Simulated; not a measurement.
# K2OsO2Cl4, r2SCAN: a self-consistent calculation at fixed positions

Program: an electronic-structure code (development build), plane waves with its own PAW datasets. The cell matches entry 2310430 of the Crystallography Open Database, at 1.008 times its volume per atom.

## Input

Lengths are in Å, energies in eV and positions fractional. Keys for the starting density, mixing and convergence are left out.

```yaml
crystal:
  lattice:
    - [-3.50480858, 3.50480858, 4.38765337]
    - [3.50480858, -3.50480858, 4.38765337]
    - [3.50480858, 3.50480858, -4.38765337]
  atoms:
    - { symbol: K, position: [0.75, 0.25, 0.5] }
    - { symbol: K, position: [0.25, 0.75, 0.5] }
    - { symbol: Os, position: [0.0, 0.0, 0.0] }
    - { symbol: O, position: [0.1999, 0.1999, 0.0] }
    - { symbol: O, position: [0.8001, 0.8001, 0.0] }
    - { symbol: Cl, position: [0.2406, 0.2406, 0.4812] }
    - { symbol: Cl, position: [0.2406, 0.7594, 0.0] }
    - { symbol: Cl, position: [0.7594, 0.7594, 0.5188] }
    - { symbol: Cl, position: [0.7594, 0.2406, 0.0] }
kpoints:
  mp_grid: { grid: [4, 4, 4], shift: [0.0, 0.0, 0.0] }
magnetization:
  spin_polarized: false
scf:
  occupations: { method: methfessel_paxton, width: 0.0523 }
  lower_state_search: "off"
hamiltonian:
  pseudopotentials: { kind: paw }
  xc: r2scan
basis:
  ecutwfc: 500
```

## Result

- Free energy: -19961.9352 eV per cell, -2217.9928 eV per atom (its zero depends on the PAW datasets)
- Energy extrapolated to zero smearing: -19961.9352 eV per cell
- Valence electrons: 74
- k-points at the start of the run: 13
- Spin: not polarised

Electrons near each atom are the smooth valence density's integral over a sphere (radii in Å: K 1.40, Os 1.40, O 0.95, Cl 1.28). The spheres may overlap, only waves up to 11 Å⁻¹ are summed, and the values aren't ionic charges.

| Atom | Electrons |
|---|---|
| K 1 | 7.80 |
| K 2 | 7.80 |
| Os 3 | 15.76 |
| O 4 | 5.67 |
| O 5 | 5.67 |
| Cl 6 | 6.26 |
| Cl 7 | 6.26 |
| Cl 8 | 6.26 |
| Cl 9 | 6.26 |

Long-wave Fourier components of the smooth valence density, as its integral over the cell times exp(-iG·r), in electrons:

| h k l | d, Å | Re | Im |
|---|---|---|---|
| 0 1 0 | 5.477 | 17.7 | 0.00 |
| 0 1 -1 | 5.477 | 17.7 | 0.00 |
| 1 0 0 | 5.477 | 17.7 | 0.00 |
| 1 0 -1 | 5.477 | 17.7 | 0.00 |
| 0 0 1 | 4.957 | 9.55 | 0.00 |
| 1 -1 0 | 4.957 | 9.55 | 0.00 |
| 1 1 -1 | 4.388 | 10.7 | 0.00 |
| 1 -1 1 | 3.505 | 14.3 | 0.00 |
| 1 -1 -1 | 3.505 | 14.3 | 0.00 |
| 2 0 -1 | 3.285 | 12.9 | 0.00 |
| 0 2 -1 | 3.285 | 12.9 | 0.00 |
| 1 1 0 | 3.285 | 12.9 | 0.00 |
| 1 1 -2 | 3.285 | 12.9 | 0.00 |
| 0 1 1 | 2.952 | 10.5 | 0.00 |

This state isn't known to be the ground state.
